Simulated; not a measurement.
# CdTa3, HSE06 with spin-orbit coupling: a self-consistent calculation at fixed positions

Program: an electronic-structure code (development build), plane waves with its own PAW datasets. The cell is a known structure type with other elements put in, at an estimated volume. It was generated, and needn't be a real material.

## Input

Lengths are in Å, energies in eV and positions fractional. Keys for the starting density, mixing and convergence are left out.

```yaml
crystal:
  lattice:
    - [5.154584, 0.0, 0.0]
    - [0.0, 5.154584, 0.0]
    - [0.0, 0.0, 5.154584]
  atoms:
    - { symbol: Cd, position: [0.0, 0.0, 0.0] }
    - { symbol: Ta, position: [0.5, 0.0, 0.5] }
    - { symbol: Ta, position: [0.0, 0.5, 0.5] }
    - { symbol: Ta, position: [0.5, 0.5, 0.0] }
kpoints:
  mp_grid: { grid: [2, 2, 2], shift: [0, 0, 0] }
magnetization:
  noncollinear: true
  spin_orbit: true
scf:
  occupations: { method: fermi_dirac }
hamiltonian:
  pseudopotentials: { kind: paw_fr }
  xc: hse06
basis:
  ecutwfc: 420
```

## Result

The hybrid ran on the mesh above. Its free energy and density were then corrected to a 4×4×4 mesh, by adding the change that a PBE run showed between the two meshes.

- Free energy: -38059.7632 eV per cell, -9514.9408 eV per atom (its zero depends on the PAW datasets)
- Valence electrons: 59
- k-points at the start of the run: 4
- Spin: spinor wavefunctions, with every site's spin moment under 0.01 μB

Electrons near each atom are the smooth valence density's integral over a sphere (radii in Å: Cd 1.40, Ta 1.40). The spheres may overlap, only waves up to 11 Å⁻¹ are summed, and the values aren't ionic charges.

| Atom | Electrons |
|---|---|
| Cd 1 | 18.50 |
| Ta 2 | 10.48 |
| Ta 3 | 10.48 |
| Ta 4 | 10.48 |

Long-wave Fourier components of the smooth valence density, as its integral over the cell times exp(-iG·r), in electrons:

| h k l | d, Å | Re | Im |
|---|---|---|---|
| 0 0 1 | 5.155 | 7.24 | 0.00 |
| 0 1 0 | 5.155 | 7.24 | 0.00 |
| 1 0 0 | 5.155 | 7.24 | 0.00 |
| 0 1 1 | 3.645 | 7.37 | 0.00 |
| 0 1 -1 | 3.645 | 7.37 | 0.00 |
| 1 0 1 | 3.645 | 7.37 | 0.00 |
| 1 0 -1 | 3.645 | 7.37 | 0.00 |
| 1 1 0 | 3.645 | 7.37 | 0.00 |
| 1 -1 0 | 3.645 | 7.37 | 0.00 |
| 1 1 1 | 2.976 | 32.1 | 0.00 |
| 1 1 -1 | 2.976 | 32.1 | 0.00 |
| 1 -1 1 | 2.976 | 32.1 | 0.00 |
| 1 -1 -1 | 2.976 | 32.1 | 0.00 |
| 0 0 2 | 2.577 | 27.6 | 0.00 |

This state isn't known to be the ground state.
